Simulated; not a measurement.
# Sm2N2, r2SCAN: a self-consistent calculation at fixed positions

Program: an electronic-structure code (development build), plane waves with its own PAW datasets. The cell is strained, with displaced atoms. It was generated, and needn't be a real material.

## Input

Lengths are in Å, energies in eV and positions fractional. Keys for the starting density, mixing and convergence are left out.

```yaml
crystal:
  lattice:
    - [-2.586234, 0.022484, 2.670366]
    - [2.518446, 0.089989, 2.602579]
    - [0.067504, 5.031379, 0.112473]
  atoms:
    - { symbol: Sm, position: [0.010429, 0.065333, 0.953541] }
    - { symbol: Sm, position: [0.506417, 0.487472, 0.53723] }
    - { symbol: "N", position: [0.973579, 0.003022, 0.50888] }
    - { symbol: "N", position: [0.48325, 0.545798, 0.046045] }
kpoints:
  mp_grid: { grid: [5, 5, 4], shift: [0.0, 0.5, 0.0] }
magnetization:
  spin_polarized: false
scf:
  occupations: { method: gaussian, width: 0.1769 }
  lower_state_search: standard
hamiltonian:
  pseudopotentials: { kind: paw }
  xc: r2scan
basis:
  ecutwfc: 500
```

## Result

- Free energy: -17280.8263 eV per cell, -4320.2066 eV per atom (its zero depends on the PAW datasets)
- Energy extrapolated to zero smearing: -17280.7388 eV per cell
- Valence electrons: 42
- k-points at the start of the run: 51
- Spin: not polarised

Electrons near each atom are the smooth valence density's integral over a sphere (radii in Å: Sm 1.40, N 1.02). The spheres may overlap, only waves up to 11 Å⁻¹ are summed, and the values aren't ionic charges.

| Atom | Electrons |
|---|---|
| Sm 1 | 13.76 |
| Sm 2 | 13.72 |
| N 3 | 4.77 |
| N 4 | 4.71 |

Long-wave Fourier components of the smooth valence density, as the integral over the cell of the density times exp(-iG·r), in electrons:

| h k l | d, Å | Re | Im |
|---|---|---|---|
| 0 0 1 | 5.026 | -0.36 | 5.39 |
| 1 0 0 | 3.715 | -0.04 | -0.01 |
| 0 1 0 | 3.616 | -0.64 | -3.78 |
| 0 1 1 | 3.007 | 10.7 | -0.16 |
| 1 0 1 | 3.004 | 9.79 | -0.14 |
| 1 0 -1 | 2.972 | 9.81 | -3.48 |
| 0 1 -1 | 2.869 | 7.42 | -2.94 |
| 1 1 0 | 2.634 | 20.4 | -3.26 |
| 1 -1 0 | 2.551 | 19.7 | 3.31 |
| 0 0 2 | 2.513 | 17.6 | -1.27 |
| 1 1 1 | 2.377 | -0.28 | -1.34 |
| 1 -1 -1 | 2.300 | -0.46 | 0.54 |
| 1 1 -1 | 2.292 | -1.55 | -6.39 |
| 1 -1 1 | 2.250 | -0.84 | 5.76 |

This state isn't known to be the ground state. Spin polarisation was switched off, and a magnetic state may lie much lower.
